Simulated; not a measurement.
# Ag2Ni2I6, a composed functional: a self-consistent calculation at fixed positions

Program: an electronic-structure code (development build), plane waves with its own PAW datasets. The cell is a known structure type with other elements put in, at an estimated volume. It was generated, and needn't be a real material.

## Input

Lengths are in Å, energies in eV and positions fractional. Keys for the starting density, mixing and convergence are left out.

```yaml
crystal:
  lattice:
    - [7.566267, 0.0, 0.0]
    - [-3.783134, 6.552582, 0.0]
    - [0.0, 0.0, 6.338626]
  atoms:
    - { symbol: Ag, position: [0.3333, 0.6667, 0.75] }
    - { symbol: Ag, position: [0.6666, 0.3333, 0.25] }
    - { symbol: Ni, position: [0.0, 0.0, 0.0] }
    - { symbol: Ni, position: [0.0, 0.0, 0.5] }
    - { symbol: I, position: [0.15948, 0.31895, 0.25] }
    - { symbol: I, position: [0.84053, 0.15948, 0.75] }
    - { symbol: I, position: [0.68105, 0.84053, 0.25] }
    - { symbol: I, position: [0.84052, 0.68105, 0.75] }
    - { symbol: I, position: [0.15947, 0.84052, 0.25] }
    - { symbol: I, position: [0.31895, 0.15947, 0.75] }
kpoints:
  mp_grid: { grid: [3, 3, 3], shift: [0.0, 0.0, 0.0] }
magnetization:
  spin_polarized: false
scf:
  occupations: { method: fermi_dirac }
  lower_state_search: "off"
hamiltonian:
  pseudopotentials: { kind: paw }
  xc: { exchange: { rpw86: 0.27, b88: 0.73 }, correlation: pbe }
basis:
  ecutwfc: 420
```

## Result

- Free energy: -72195.5686 eV per cell, -7219.5569 eV per atom (its zero depends on the PAW datasets)
- Energy extrapolated to zero smearing: -72195.4028 eV per cell
- Valence electrons: 176
- k-points at the start of the run: 8
- Spin: not polarised

Electrons near each atom are the smooth valence density's integral over a sphere (radii in Å: Ag 1.40, Ni 1.38, I 1.40). The spheres may overlap, only waves up to 11 Å⁻¹ are summed, and the values aren't ionic charges.

| Atom | Electrons |
|---|---|
| Ag 1 | 17.69 |
| Ag 2 | 17.69 |
| Ni 3 | 17.63 |
| Ni 4 | 17.63 |
| I 5 | 15.09 |
| I 6 | 15.09 |
| I 7 | 15.09 |
| I 8 | 15.09 |
| I 9 | 15.09 |
| I 10 | 15.09 |

Long-wave Fourier components of the smooth valence density, as its integral over the cell times exp(-iG·r), in electrons:

| h k l | d, Å | Re | Im |
|---|---|---|---|
| 0 1 0 | 6.553 | 36.1 | 0.00 |
| 1 0 0 | 6.553 | 36.1 | -0.01 |
| 1 -1 0 | 6.553 | 36.1 | -0.01 |
| 0 1 1 | 4.556 | -6.51 | 0.00 |
| 0 1 -1 | 4.556 | 6.51 | 0.00 |
| 1 0 1 | 4.556 | 6.51 | 0.01 |
| 1 0 -1 | 4.556 | -6.51 | -0.01 |
| 1 -1 1 | 4.556 | -6.51 | -0.01 |
| 1 -1 -1 | 4.556 | 6.51 | 0.01 |
| 1 1 0 | 3.783 | 35.0 | 0.01 |
| 1 -2 0 | 3.783 | 35.0 | 0.01 |
| 2 -1 0 | 3.783 | 35.0 | 0.02 |
| 0 2 0 | 3.276 | -17.3 | 0.00 |
| 2 0 0 | 3.276 | -17.3 | -0.01 |

This state isn't known to be the ground state.
